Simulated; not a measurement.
# O8Zn2Ag4Ge2, r2SCAN: a self-consistent calculation at fixed positions

Program: an electronic-structure code (development build), plane waves with its own PAW datasets. The cell is strained, with displaced atoms. It was generated, and needn't be a real material.

## Input

Lengths are in Å, energies in eV and positions fractional. Keys for the starting density, mixing and convergence are left out.

```yaml
crystal:
  lattice:
    - [7.277708, 0.032746, 0.106912]
    - [0.025777, 5.539531, -0.055383]
    - [0.106634, -0.054195, 5.497304]
  atoms:
    - { symbol: O, position: [0.264213, 0.793963, 0.340156] }
    - { symbol: O, position: [0.771831, 0.272233, 0.865337] }
    - { symbol: Zn, position: [0.026795, 0.188913, 0.008831] }
    - { symbol: Zn, position: [0.492515, 0.804557, 0.516309] }
    - { symbol: O, position: [0.746789, 0.635755, 0.433581] }
    - { symbol: O, position: [0.246471, 0.327223, 0.930047] }
    - { symbol: O, position: [0.55773, 0.101579, 0.368991] }
    - { symbol: O, position: [0.016369, 0.882691, 0.914018] }
    - { symbol: Ag, position: [0.775188, 0.713427, 0.005181] }
    - { symbol: Ag, position: [0.241191, 0.273567, 0.499636] }
    - { symbol: Ge, position: [0.261384, 0.70045, 0.980415] }
    - { symbol: Ge, position: [0.761863, 0.309988, 0.487797] }
    - { symbol: O, position: [0.925055, 0.179241, 0.350473] }
    - { symbol: O, position: [0.434276, 0.819848, 0.85067] }
    - { symbol: Ag, position: [0.503501, 0.196943, 0.994685] }
    - { symbol: Ag, position: [0.002812, 0.794026, 0.536298] }
kpoints:
  mp_grid: { grid: [3, 3, 4], shift: [0.0, 0.0, 0.5] }
magnetization:
  spin_polarized: false
scf:
  occupations: { method: fermi_dirac }
  lower_state_search: "off"
hamiltonian:
  pseudopotentials: { kind: paw }
  xc: r2scan
basis:
  ecutwfc: 500
```

## Result

- Free energy: -50212.7199 eV per cell, -3138.2950 eV per atom (its zero depends on the PAW datasets)
- Energy extrapolated to zero smearing: -50212.6955 eV per cell
- Valence electrons: 176
- k-points at the start of the run: 18
- Spin: not polarised

Electrons near each atom are the smooth valence density's integral over a sphere (radii in Å: O 0.95, Zn 1.40, Ag 1.40, Ge 1.40). The spheres may overlap, only waves up to 11 Å⁻¹ are summed, and the values aren't ionic charges.

| Atom | Electrons |
|---|---|
| O 1 | 5.61 |
| O 2 | 5.60 |
| Zn 3 | 12.33 |
| Zn 4 | 11.92 |
| O 5 | 5.68 |
| O 6 | 5.68 |
| O 7 | 5.65 |
| O 8 | 5.76 |
| Ag 9 | 17.99 |
| Ag 10 | 17.83 |
| Ge 11 | 14.03 |
| Ge 12 | 14.55 |
| O 13 | 5.95 |
| O 14 | 5.93 |
| Ag 15 | 18.26 |
| Ag 16 | 18.19 |

Long-wave Fourier components of the smooth valence density, as the integral over the cell of the density times exp(-iG·r), in electrons:

| h k l | d, Å | Re | Im |
|---|---|---|---|
| 1 0 0 | 7.274 | 4.13 | -0.66 |
| 0 1 0 | 5.538 | 11.0 | -0.04 |
| 0 0 1 | 5.494 | 1.99 | 3.07 |
| 1 0 1 | 4.458 | -4.02 | 1.07 |
| 1 1 0 | 4.427 | -4.00 | 3.21 |
| 1 -1 0 | 4.386 | 0.76 | -12.3 |
| 1 0 -1 | 4.314 | -11.8 | -0.69 |
| 0 1 -1 | 3.940 | 6.64 | 1.87 |
| 0 1 1 | 3.862 | -4.85 | -0.76 |
| 2 0 0 | 3.637 | -6.71 | 7.77 |
| 1 -1 1 | 3.491 | 4.53 | 2.56 |
| 1 1 1 | 3.455 | -3.49 | 9.50 |
| 1 1 -1 | 3.439 | 3.18 | 6.74 |
| 1 -1 -1 | 3.368 | 1.65 | -1.61 |

This state isn't known to be the ground state.
